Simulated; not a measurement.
# CsO2Mn3, CAM-B3LYP: a self-consistent calculation at fixed positions

Program: an electronic-structure code (development build), plane waves with its own PAW datasets. The cell is a known structure type with other elements put in, at an estimated volume. It was generated, and needn't be a real material.

## Input

Lengths are in Å, energies in eV and positions fractional. Keys for the starting density, mixing and convergence are left out.

```yaml
crystal:
  lattice:
    - [2.606609, 4.514776, 0.0]
    - [-2.606609, 4.514776, 0.0]
    - [0.0, 0.0, 5.403873]
  atoms:
    - { symbol: Cs, position: [0.0, 0.0, 0.5] }
    - { symbol: O, position: [0.3333, 0.3334, 0.19] }
    - { symbol: O, position: [0.6667, 0.6666, 0.81] }
    - { symbol: Mn, position: [0.5, 0.0, 0.0], spin: 4.5 }
    - { symbol: Mn, position: [0.5, 0.5, 0.0], spin: 4.5 }
    - { symbol: Mn, position: [0.0, 0.5, 0.0], spin: 4.5 }
kpoints:
  mp_grid: { grid: [4, 4, 4], shift: [0, 0, 0] }
magnetization:
  spin_polarized: true
scf:
  occupations: { method: fermi_dirac }
hamiltonian:
  pseudopotentials: { kind: paw }
  xc: cam_b3lyp
basis:
  ecutwfc: 420
```

## Result

- Free energy: -18549.7663 eV per cell, -3091.6277 eV per atom (its zero depends on the PAW datasets)
- Energy extrapolated to zero smearing: -18549.7642 eV per cell
- Valence electrons: 66
- k-points at the start of the run: 24
- Spin: collinear
- Total spin moment of the cell: about 4.0 μB

Electrons near each atom are the smooth valence density's integral over a sphere (radii in Å: Cs 1.40, O 0.95, Mn 1.40). The spheres may overlap, only waves up to 11 Å⁻¹ are summed, and the values aren't ionic charges. The spin moments are the program's own, from other spheres that don't overlap.

| Atom | Electrons | Spin moment, μB |
|---|---|---|
| Cs 1 | 6.70 | -0.01 |
| O 2 | 5.88 | 0.03 |
| O 3 | 5.88 | 0.03 |
| Mn 4 | 15.11 | -3.14 |
| Mn 5 | 15.10 | 3.22 |
| Mn 6 | 15.10 | 3.22 |

Long-wave Fourier components of the smooth valence density, as its integral over the cell times exp(-iG·r), in electrons:

| h k l | d, Å | Re | Im |
|---|---|---|---|
| 0 0 1 | 5.404 | 37.3 | 0.00 |
| 0 1 0 | 4.515 | -12.5 | 0.00 |
| 1 0 0 | 4.515 | -12.5 | 0.00 |
| 1 1 0 | 4.515 | -12.5 | 0.00 |
| 0 1 1 | 3.465 | -24.6 | 0.00 |
| 0 1 -1 | 3.465 | -8.91 | 0.00 |
| 1 0 1 | 3.465 | -24.6 | 0.00 |
| 1 0 -1 | 3.465 | -8.92 | 0.00 |
| 1 1 1 | 3.465 | -8.92 | 0.00 |
| 1 1 -1 | 3.465 | -24.6 | 0.00 |
| 0 0 2 | 2.702 | 25.4 | 0.00 |
| 1 2 0 | 2.607 | 0.85 | 0.00 |
| 1 -1 0 | 2.607 | 0.85 | 0.00 |
| 2 1 0 | 2.607 | 0.88 | 0.00 |

This state isn't known to be the ground state.
